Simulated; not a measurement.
# SnCs2I6, r2SCAN: a self-consistent calculation at fixed positions

Program: an electronic-structure code (development build), plane waves with its own PAW datasets. The cell is a known structure type with other elements put in, then strained and with its atoms displaced. It was generated, and needn't be a real material.

## Input

Lengths are in Å, energies in eV and positions fractional. Keys for the starting density, mixing and convergence are left out.

```yaml
crystal:
  lattice:
    - [0.013173, 5.878582, 5.875643]
    - [5.917904, -0.024285, 5.913102]
    - [5.914848, 5.912984, -0.021229]
  atoms:
    - { symbol: Sn, position: [0.998213, 0.004999, 0.002684] }
    - { symbol: Cs, position: [0.24638, 0.25233, 0.250937] }
    - { symbol: Cs, position: [0.753082, 0.745721, 0.754901] }
    - { symbol: I, position: [0.743656, 0.250136, 0.247859] }
    - { symbol: I, position: [0.243275, 0.755378, 0.241952] }
    - { symbol: I, position: [0.248876, 0.759416, 0.751276] }
    - { symbol: I, position: [0.755038, 0.239711, 0.754553] }
    - { symbol: I, position: [0.245666, 0.242068, 0.760685] }
    - { symbol: I, position: [0.753089, 0.759133, 0.246133] }
kpoints:
  mp_grid: { grid: [3, 3, 3], shift: [0.0, 0.5, 0.5] }
magnetization:
  spin_polarized: false
scf:
  occupations: { method: fermi_dirac }
  lower_state_search: "off"
hamiltonian:
  pseudopotentials: { kind: paw }
  xc: r2scan
basis:
  ecutwfc: 500
```

## Result

- Free energy: -62588.2999 eV per cell, -6954.2555 eV per atom (its zero depends on the PAW datasets)
- Energy extrapolated to zero smearing: -62588.2954 eV per cell
- Valence electrons: 134
- k-points at the start of the run: 14
- Spin: not polarised

Electrons near each atom are the smooth valence density's integral over a sphere (radii in Å: Sn 1.40, Cs 1.40, I 1.40). The spheres may overlap, only waves up to 11 Å⁻¹ are summed, and the values aren't ionic charges.

| Atom | Electrons |
|---|---|
| Sn 1 | 12.03 |
| Cs 2 | 6.66 |
| Cs 3 | 6.66 |
| I 4 | 15.09 |
| I 5 | 15.10 |
| I 6 | 15.09 |
| I 7 | 15.09 |
| I 8 | 15.09 |
| I 9 | 15.09 |

Long-wave Fourier components of the smooth valence density, as the integral over the cell of the density times exp(-iG·r), in electrons:

| h k l | d, Å | Re | Im |
|---|---|---|---|
| 0 1 0 | 6.846 | 15.9 | -0.37 |
| 0 0 1 | 6.842 | 15.3 | -0.21 |
| 1 1 1 | 6.809 | 15.5 | -0.41 |
| 1 0 0 | 6.789 | 13.8 | 0.14 |
| 0 1 1 | 5.910 | 28.0 | 0.42 |
| 1 0 1 | 5.908 | 28.0 | -0.07 |
| 1 1 0 | 5.905 | 28.0 | 0.07 |
| 0 1 -1 | 4.197 | -5.62 | -1.30 |
| 1 2 1 | 4.183 | -5.69 | 1.96 |
| 1 1 2 | 4.182 | -5.76 | -2.97 |
| 1 -1 0 | 4.175 | -5.76 | -0.52 |
| 1 0 -1 | 4.171 | -5.80 | -0.84 |
| 2 1 1 | 4.156 | -5.83 | -0.35 |
| 1 2 0 | 3.573 | 9.45 | -0.47 |

This state isn't known to be the ground state.
